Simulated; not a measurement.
# LaBa2SbO6, a composed functional: a self-consistent calculation at fixed positions

Program: an electronic-structure code (development build), plane waves with its own PAW datasets. The cell is a known structure type with other elements put in, then strained and with its atoms displaced. It was generated, and needn't be a real material.

## Input

Lengths are in Å, energies in eV and positions fractional. Keys for the starting density, mixing and convergence are left out.

```yaml
crystal:
  lattice:
    - [-0.003228, 4.388702, 4.37792]
    - [4.377969, -0.003549, 4.378242]
    - [4.376934, 4.387989, -0.002515]
  atoms:
    - { symbol: La, position: [0.517502, 0.49267, 0.505805] }
    - { symbol: Ba, position: [0.242329, 0.250542, 0.249857] }
    - { symbol: Ba, position: [0.766014, 0.744507, 0.741349] }
    - { symbol: Sb, position: [0.993933, 0.005294, 0.993167] }
    - { symbol: O, position: [0.771912, 0.236562, 0.221184] }
    - { symbol: O, position: [0.22747, 0.770904, 0.234967] }
    - { symbol: O, position: [0.241575, 0.759829, 0.771874] }
    - { symbol: O, position: [0.762827, 0.223799, 0.776025] }
    - { symbol: O, position: [0.231024, 0.235659, 0.787714] }
    - { symbol: O, position: [0.758322, 0.760995, 0.246268] }
kpoints:
  mp_grid: { grid: [2, 2, 2], shift: [0, 0, 0] }
magnetization:
  spin_polarized: false
scf:
  occupations: { method: fermi_dirac }
hamiltonian:
  pseudopotentials: { kind: paw }
  xc:
    exchange: pbe
    correlation: pbe
    exx: { coeff: 0.345, omega: 0.216 }
basis:
  ecutwfc: 420
```

## Result

The hybrid ran on the mesh above. Its free energy and density were then corrected to a 4×4×4 mesh, by adding the change that a PBE run showed between the two meshes.

- Free energy: -28072.6970 eV per cell, -2807.2697 eV per atom (its zero depends on the PAW datasets)
- Valence electrons: 82
- k-points at the start of the run: 8
- Spin: not polarised

Electrons near each atom are the smooth valence density's integral over a sphere (radii in Å: La 1.40, Ba 1.40, Sb 1.40, O 0.95). The spheres may overlap, only waves up to 11 Å⁻¹ are summed, and the values aren't ionic charges.

| Atom | Electrons |
|---|---|
| La 1 | 8.36 |
| Ba 2 | 7.29 |
| Ba 3 | 7.29 |
| Sb 4 | 13.57 |
| O 5 | 5.73 |
| O 6 | 5.68 |
| O 7 | 5.72 |
| O 8 | 5.77 |
| O 9 | 5.71 |
| O 10 | 5.73 |

Long-wave Fourier components of the smooth valence density, as its integral over the cell times exp(-iG·r), in electrons:

| h k l | d, Å | Re | Im |
|---|---|---|---|
| 0 1 0 | 5.063 | 7.56 | -0.64 |
| 1 0 0 | 5.062 | 8.70 | 1.17 |
| 0 0 1 | 5.061 | 8.77 | 0.53 |
| 1 1 1 | 5.057 | 7.05 | 1.16 |
| 1 0 1 | 4.390 | 17.2 | -1.07 |
| 1 1 0 | 4.379 | 17.1 | -0.54 |
| 0 1 1 | 4.379 | 17.3 | -1.93 |
| 1 -1 0 | 3.102 | 11.3 | 0.24 |
| 0 1 -1 | 3.102 | 11.5 | -2.06 |
| 2 1 1 | 3.099 | 11.1 | -0.81 |
| 1 1 2 | 3.099 | 11.3 | -0.96 |
| 1 0 -1 | 3.097 | 11.5 | -0.84 |
| 1 2 1 | 3.096 | 11.2 | 0.88 |
| 1 -1 1 | 2.647 | 2.91 | 1.49 |

This state isn't known to be the ground state.
